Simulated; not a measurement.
# Bi2Na6, PBE: a self-consistent calculation at fixed positions

Program: an electronic-structure code (development build), plane waves with its own PAW datasets. The cell is strained, with displaced atoms. It was generated, and needn't be a real material.

## Input

Lengths are in Å, energies in eV and positions fractional. Keys for the starting density, mixing and convergence are left out.

```yaml
crystal:
  lattice:
    - [5.522675, -0.027045, -0.106604]
    - [-2.784759, 4.828178, 0.019492]
    - [-0.188925, -0.069187, 9.54936]
  atoms:
    - { symbol: Bi, position: [0.321412, 0.630531, 0.281774] }
    - { symbol: Bi, position: [0.651326, 0.342325, 0.721272] }
    - { symbol: Na, position: [0.039557, 0.99403, 0.242654] }
    - { symbol: Na, position: [0.993733, 0.001538, 0.741631] }
    - { symbol: Na, position: [0.294022, 0.689306, 0.588947] }
    - { symbol: Na, position: [0.644691, 0.373297, 0.077882] }
    - { symbol: Na, position: [0.326098, 0.644437, 0.934095] }
    - { symbol: Na, position: [0.652431, 0.319036, 0.446579] }
kpoints:
  mp_grid: { grid: [4, 4, 2], shift: [0.0, 0.5, 0.0] }
magnetization:
  spin_polarized: false
scf:
  occupations: { method: fermi_dirac }
  lower_state_search: "off"
hamiltonian:
  pseudopotentials: { kind: paw }
  xc: pbe
basis:
  ecutwfc: 420
```

## Result

- Free energy: -33713.9793 eV per cell, -4214.2474 eV per atom (its zero depends on the PAW datasets)
- Energy extrapolated to zero smearing: -33713.9747 eV per cell
- Valence electrons: 84
- k-points at the start of the run: 16
- Spin: not polarised

Electrons near each atom are the smooth valence density's integral over a sphere (radii in Å: Bi 1.40, Na 1.40). The spheres may overlap, only waves up to 11 Å⁻¹ are summed, and the values aren't ionic charges.

| Atom | Electrons |
|---|---|
| Bi 1 | 12.91 |
| Bi 2 | 12.95 |
| Na 3 | 8.27 |
| Na 4 | 8.26 |
| Na 5 | 8.29 |
| Na 6 | 8.21 |
| Na 7 | 8.21 |
| Na 8 | 8.36 |

Long-wave Fourier components of the smooth valence density, as its integral over the cell times exp(-iG·r), in electrons:

| h k l | d, Å | Re | Im |
|---|---|---|---|
| 0 0 1 | 9.543 | -5.35 | 1.17 |
| 0 1 0 | 4.814 | -15.1 | -0.30 |
| 1 -1 0 | 4.809 | -7.56 | -4.37 |
| 0 0 2 | 4.772 | -18.0 | -3.97 |
| 1 0 0 | 4.767 | -11.4 | -4.44 |
| 1 -1 -1 | 4.342 | -0.48 | 4.03 |
| 1 0 -1 | 4.337 | 9.78 | -0.02 |
| 0 1 -1 | 4.324 | -7.33 | -0.29 |
| 0 1 1 | 4.273 | 5.14 | 2.82 |
| 1 -1 1 | 4.249 | 12.7 | -0.78 |
| 1 0 1 | 4.197 | -8.30 | -0.55 |
| 1 0 -2 | 3.444 | -18.9 | 3.08 |
| 1 -1 -2 | 3.434 | -6.02 | -0.64 |
| 0 1 -2 | 3.414 | -9.12 | 0.20 |

This state isn't known to be the ground state.
